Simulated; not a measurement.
# K2NaSe6Mo, PBE: a self-consistent calculation at fixed positions

Program: an electronic-structure code (development build), plane waves with its own PAW datasets. The cell is a known structure type with other elements put in, at an estimated volume. It was generated, and needn't be a real material.

## Input

Lengths are in Å, energies in eV and positions fractional. Keys for the starting density, mixing and convergence are left out.

```yaml
crystal:
  lattice:
    - [0.0, 4.929705, 4.929705]
    - [4.929705, 0.0, 4.929705]
    - [4.929705, 4.929705, 0.0]
  atoms:
    - { symbol: K, position: [0.25, 0.25, 0.25] }
    - { symbol: K, position: [0.75, 0.75, 0.75] }
    - { symbol: Na, position: [0.5, 0.5, 0.5] }
    - { symbol: Se, position: [0.76, 0.24, 0.24] }
    - { symbol: Se, position: [0.24, 0.76, 0.24] }
    - { symbol: Se, position: [0.24, 0.76, 0.76] }
    - { symbol: Se, position: [0.76, 0.24, 0.76] }
    - { symbol: Se, position: [0.24, 0.24, 0.76] }
    - { symbol: Se, position: [0.76, 0.76, 0.24] }
    - { symbol: Mo, position: [0.0, 0.0, 0.0] }
kpoints:
  mp_grid: { grid: [3, 3, 3], shift: [0.0, 0.0, 0.0] }
magnetization:
  spin_polarized: false
scf:
  occupations: { method: methfessel_paxton, width: 0.012 }
  lower_state_search: "off"
hamiltonian:
  pseudopotentials: { kind: paw }
  xc: pbe
basis:
  ecutwfc: 420
```

## Result

- Free energy: -42335.0016 eV per cell, -4233.5002 eV per atom (its zero depends on the PAW datasets)
- Energy extrapolated to zero smearing: -42335.0015 eV per cell
- Valence electrons: 137
- k-points at the start of the run: 4
- Spin: not polarised

Electrons near each atom are the smooth valence density's integral over a sphere (radii in Å: K 1.40, Na 1.40, Se 1.40, Mo 1.40). The spheres may overlap, only waves up to 11 Å⁻¹ are summed, and the values aren't ionic charges.

| Atom | Electrons |
|---|---|
| K 1 | 7.78 |
| K 2 | 7.78 |
| Na 3 | 8.81 |
| Se 4 | 15.05 |
| Se 5 | 15.05 |
| Se 6 | 15.05 |
| Se 7 | 15.05 |
| Se 8 | 15.05 |
| Se 9 | 15.05 |
| Mo 10 | 13.14 |

Long-wave Fourier components of the smooth valence density, as its integral over the cell times exp(-iG·r), in electrons:

| h k l | d, Å | Re | Im |
|---|---|---|---|
| 0 0 1 | 5.692 | 8.83 | 0.00 |
| 0 1 0 | 5.692 | 8.83 | 0.00 |
| 1 0 0 | 5.692 | 8.83 | 0.00 |
| 1 1 1 | 5.692 | 8.83 | 0.00 |
| 0 1 1 | 4.930 | 32.4 | 0.00 |
| 1 0 1 | 4.930 | 32.4 | 0.00 |
| 1 1 0 | 4.930 | 32.4 | 0.00 |
| 0 1 -1 | 3.486 | 3.75 | 0.00 |
| 1 0 -1 | 3.486 | 3.75 | 0.00 |
| 1 1 2 | 3.486 | 3.75 | 0.00 |
| 1 2 1 | 3.486 | 3.75 | 0.00 |
| 1 -1 0 | 3.486 | 3.75 | 0.00 |
| 2 1 1 | 3.486 | 3.75 | 0.00 |
| 0 1 2 | 2.973 | -0.35 | 0.00 |

This state isn't known to be the ground state.
